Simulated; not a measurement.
# Rh4Ti4As4, PBE +U: a self-consistent calculation at fixed positions

Program: an electronic-structure code (development build), plane waves with its own PAW datasets. The cell is a slab in vacuum. It was generated, and needn't be a real material.

## Input

Lengths are in Å, energies in eV and positions fractional. Keys for the starting density, mixing and convergence are left out.

```yaml
crystal:
  lattice:
    - [8.410705, 0.0, 0.0]
    - [1.669741, -7.303152, 0.0]
    - [0.0, 0.0, 14.922429]
  atoms:
    - { symbol: Rh, position: [0.987083, 0.775869, 0.089318], spin: 1.0 }
    - { symbol: Rh, position: [0.511862, 0.568408, 0.028337], spin: -1.0 }
    - { symbol: Rh, position: [0.379706, 0.306028, 0.059289], spin: 1.0 }
    - { symbol: Rh, position: [0.949003, 0.112078, 0.015228], spin: 1.0 }
    - { symbol: Ti, position: [0.649765, 0.938282, 0.039475], spin: -1.0 }
    - { symbol: Ti, position: [0.053365, 0.355828, 0.15936], spin: -1.0 }
    - { symbol: Ti, position: [0.707227, 0.313271, 0.164513], spin: 1.0 }
    - { symbol: Ti, position: [0.24293, 0.971491, 0.076948], spin: -1.0 }
    - { symbol: As, position: [0.004903, 0.018727, 0.18489] }
    - { symbol: As, position: [0.500926, 0.009713, 0.17314] }
    - { symbol: As, position: [0.27889, 0.617743, 0.128422] }
    - { symbol: As, position: [0.78317, 0.616664, 0.129636] }
kpoints:
  mp_grid: { grid: [3, 3, 1], shift: [0.0, 0.5, 0.0] }
magnetization:
  spin_polarized: true
scf:
  occupations: { method: fermi_dirac }
hamiltonian:
  pseudopotentials: { kind: paw }
  xc: pbe
  hubbard:
    sites: [{ species: Ti, l: d, u_eff: 6.69 }]
    projectors: all-electron-ortho-atomic
basis:
  ecutwfc: 420
```

## Result

- Free energy: -55014.0477 eV per cell, -4584.5040 eV per atom (its zero depends on the PAW datasets)
- Energy extrapolated to zero smearing: -55013.8933 eV per cell
- Valence electrons: 176
- k-points at the start of the run: 5
- Spin: collinear
- Total spin moment of the cell: about -2.1 μB

Electrons near each atom are the smooth valence density's integral over a sphere (radii in Å: Rh 1.40, Ti 1.40, As 1.40). The spheres may overlap, only waves up to 11 Å⁻¹ are summed, and the values aren't ionic charges. The spin moments are the program's own, from other spheres that don't overlap.

| Atom | Electrons | Spin moment, μB |
|---|---|---|
| Rh 1 | 16.37 | -0.02 |
| Rh 2 | 16.09 | 0.31 |
| Rh 3 | 16.09 | 0.40 |
| Rh 4 | 16.09 | 0.08 |
| Ti 5 | 10.60 | -1.34 |
| Ti 6 | 10.50 | -1.59 |
| Ti 7 | 10.48 | 1.57 |
| Ti 8 | 10.71 | -1.39 |
| As 9 | 14.22 | 0.07 |
| As 10 | 14.05 | 0.19 |
| As 11 | 14.12 | 0.01 |
| As 12 | 14.21 | 0.01 |

Long-wave Fourier components of the smooth valence density, as its integral over the cell times exp(-iG·r), in electrons:

| h k l | d, Å | Re | Im |
|---|---|---|---|
| 0 0 1 | 14.922 | 129 | -95.5 |
| 1 0 0 | 8.199 | 5.33 | 0.90 |
| 0 0 2 | 7.461 | 35.6 | -116 |
| 0 1 0 | 7.303 | 11.7 | 1.08 |
| 1 0 1 | 7.186 | -0.01 | -9.06 |
| 1 0 -1 | 7.186 | -0.58 | 7.26 |
| 0 1 1 | 6.560 | 6.49 | -2.96 |
| 0 1 -1 | 6.560 | 4.89 | 9.82 |
| 1 1 0 | 6.180 | 17.3 | 3.63 |
| 1 1 1 | 5.710 | 16.5 | 2.73 |
| 1 1 -1 | 5.710 | 14.2 | 7.89 |
| 1 0 2 | 5.518 | -14.0 | -9.46 |
| 1 0 -2 | 5.518 | -7.02 | 3.25 |
| 0 1 2 | 5.219 | 5.89 | 4.10 |

This state isn't known to be the ground state.
